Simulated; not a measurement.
# ReK2Cl5I, RPBE: a self-consistent calculation at fixed positions

Program: an electronic-structure code (development build), plane waves with its own PAW datasets. The cell is a crystal's, with a point defect. It was generated, and needn't be a real material.

## Input

Lengths are in Å, energies in eV and positions fractional. Keys for the starting density, mixing and convergence are left out.

```yaml
crystal:
  lattice:
    - [-0.00242, 5.106506, 5.104393]
    - [5.113986, -0.008647, 5.11062]
    - [5.10723, 5.105977, -0.00189]
  atoms:
    - { symbol: Re, position: [0.997894, 0.991451, 0.006641] }
    - { symbol: K, position: [0.25017, 0.256538, 0.242464] }
    - { symbol: K, position: [0.753872, 0.753391, 0.744206] }
    - { symbol: Cl, position: [0.760088, 0.249126, 0.236207] }
    - { symbol: Cl, position: [0.247187, 0.75308, 0.236138] }
    - { symbol: Cl, position: [0.233889, 0.760571, 0.762048] }
    - { symbol: Cl, position: [0.763032, 0.236201, 0.755578] }
    - { symbol: Cl, position: [0.239351, 0.231671, 0.774058] }
    - { symbol: I, position: [0.767546, 0.759217, 0.228885] }
kpoints:
  mp_grid: { grid: [3, 3, 3], shift: [0.0, 0.0, 0.0] }
magnetization:
  spin_polarized: false
scf:
  occupations: { method: fermi_dirac, width: 0.0216 }
  lower_state_search: "off"
hamiltonian:
  pseudopotentials: { kind: paw }
  xc: rpbe
basis:
  ecutwfc: 420
```

## Result

- Free energy: -26912.2344 eV per cell, -2990.2483 eV per atom (its zero depends on the PAW datasets)
- Energy extrapolated to zero smearing: -26912.2244 eV per cell
- Valence electrons: 85
- k-points at the start of the run: 14
- Spin: not polarised

Electrons near each atom are the smooth valence density's integral over a sphere (radii in Å: Re 1.40, K 1.40, Cl 1.28, I 1.40). The spheres may overlap, only waves up to 11 Å⁻¹ are summed, and the values aren't ionic charges.

| Atom | Electrons |
|---|---|
| Re 1 | 13.58 |
| K 2 | 7.78 |
| K 3 | 7.78 |
| Cl 4 | 6.21 |
| Cl 5 | 6.22 |
| Cl 6 | 6.23 |
| Cl 7 | 6.21 |
| Cl 8 | 6.23 |
| I 9 | 15.33 |

Long-wave Fourier components of the smooth valence density, as its integral over the cell times exp(-iG·r), in electrons:

| h k l | d, Å | Re | Im |
|---|---|---|---|
| 0 1 0 | 5.909 | 14.9 | 9.31 |
| 1 0 0 | 5.900 | 16.2 | 8.73 |
| 0 0 1 | 5.899 | 17.1 | -9.06 |
| 1 1 1 | 5.896 | 14.2 | 8.95 |
| 0 1 1 | 5.112 | 17.4 | 1.77 |
| 1 0 1 | 5.111 | 17.4 | -0.57 |
| 1 1 0 | 5.108 | 0.95 | 2.67 |
| 1 -1 0 | 3.617 | 19.8 | -0.85 |
| 0 1 -1 | 3.616 | 5.42 | 0.82 |
| 1 2 1 | 3.615 | 5.15 | 1.76 |
| 1 0 -1 | 3.612 | 5.60 | 1.21 |
| 1 1 2 | 3.611 | 19.7 | 0.44 |
| 2 1 1 | 3.610 | 5.25 | 1.70 |
| 0 2 1 | 3.085 | 7.86 | 7.41 |

This state isn't known to be the ground state.
